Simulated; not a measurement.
# PbMg2, PBEsol: a self-consistent calculation at fixed positions

Program: an electronic-structure code (development build), plane waves with its own PAW datasets. The cell is strained, with displaced atoms. It was generated, and needn't be a real material.

## Input

Lengths are in Å, energies in eV and positions fractional. Keys for the starting density, mixing and convergence are left out.

```yaml
crystal:
  lattice:
    - [-0.004388, 3.430949, 3.462959]
    - [3.495386, -0.028526, 3.487098]
    - [3.438423, 3.398125, 0.028437]
  atoms:
    - { symbol: Pb, position: [0.97428, 0.049784, 0.991002] }
    - { symbol: Mg, position: [0.331347, 0.225744, 0.192921] }
    - { symbol: Mg, position: [0.790327, 0.718167, 0.724419] }
kpoints:
  mp_grid: { grid: [5, 5, 5], shift: [0.0, 0.0, 0.5] }
magnetization:
  spin_polarized: false
scf:
  occupations: { method: fermi_dirac }
  lower_state_search: "off"
hamiltonian:
  pseudopotentials: { kind: paw }
  xc: pbesol
basis:
  ecutwfc: 420
```

## Result

- Free energy: -15578.8289 eV per cell, -5192.9430 eV per atom (its zero depends on the PAW datasets)
- Energy extrapolated to zero smearing: -15578.8207 eV per cell
- Valence electrons: 34
- k-points at the start of the run: 63
- Spin: not polarised

Electrons near each atom are the smooth valence density's integral over a sphere (radii in Å: Pb 1.40, Mg 1.40). The spheres may overlap, only waves up to 11 Å⁻¹ are summed, and the values aren't ionic charges.

| Atom | Electrons |
|---|---|
| Pb 1 | 12.30 |
| Mg 2 | 8.89 |
| Mg 3 | 8.86 |

Long-wave Fourier components of the smooth valence density, as the integral over the cell of the density times exp(-iG·r), in electrons:

| h k l | d, Å | Re | Im |
|---|---|---|---|
| 0 1 0 | 4.029 | 8.89 | -3.08 |
| 1 0 0 | 3.992 | 7.65 | 2.35 |
| 1 1 1 | 3.985 | 10.5 | -0.88 |
| 0 0 1 | 3.942 | 11.0 | 0.93 |
| 0 1 1 | 3.468 | -5.15 | -8.53 |
| 1 1 0 | 3.461 | -5.91 | 1.72 |
| 1 0 1 | 3.428 | -6.41 | 3.69 |
| 1 2 1 | 2.469 | 17.9 | 0.64 |
| 1 -1 0 | 2.460 | 16.0 | -4.17 |
| 2 1 1 | 2.437 | 17.6 | -3.68 |
| 0 1 -1 | 2.434 | 18.0 | -3.12 |
| 1 0 -1 | 2.431 | 15.6 | -6.88 |
| 1 1 2 | 2.417 | 17.8 | 3.73 |
| 0 2 1 | 2.108 | 3.28 | -2.84 |

This state isn't known to be the ground state.
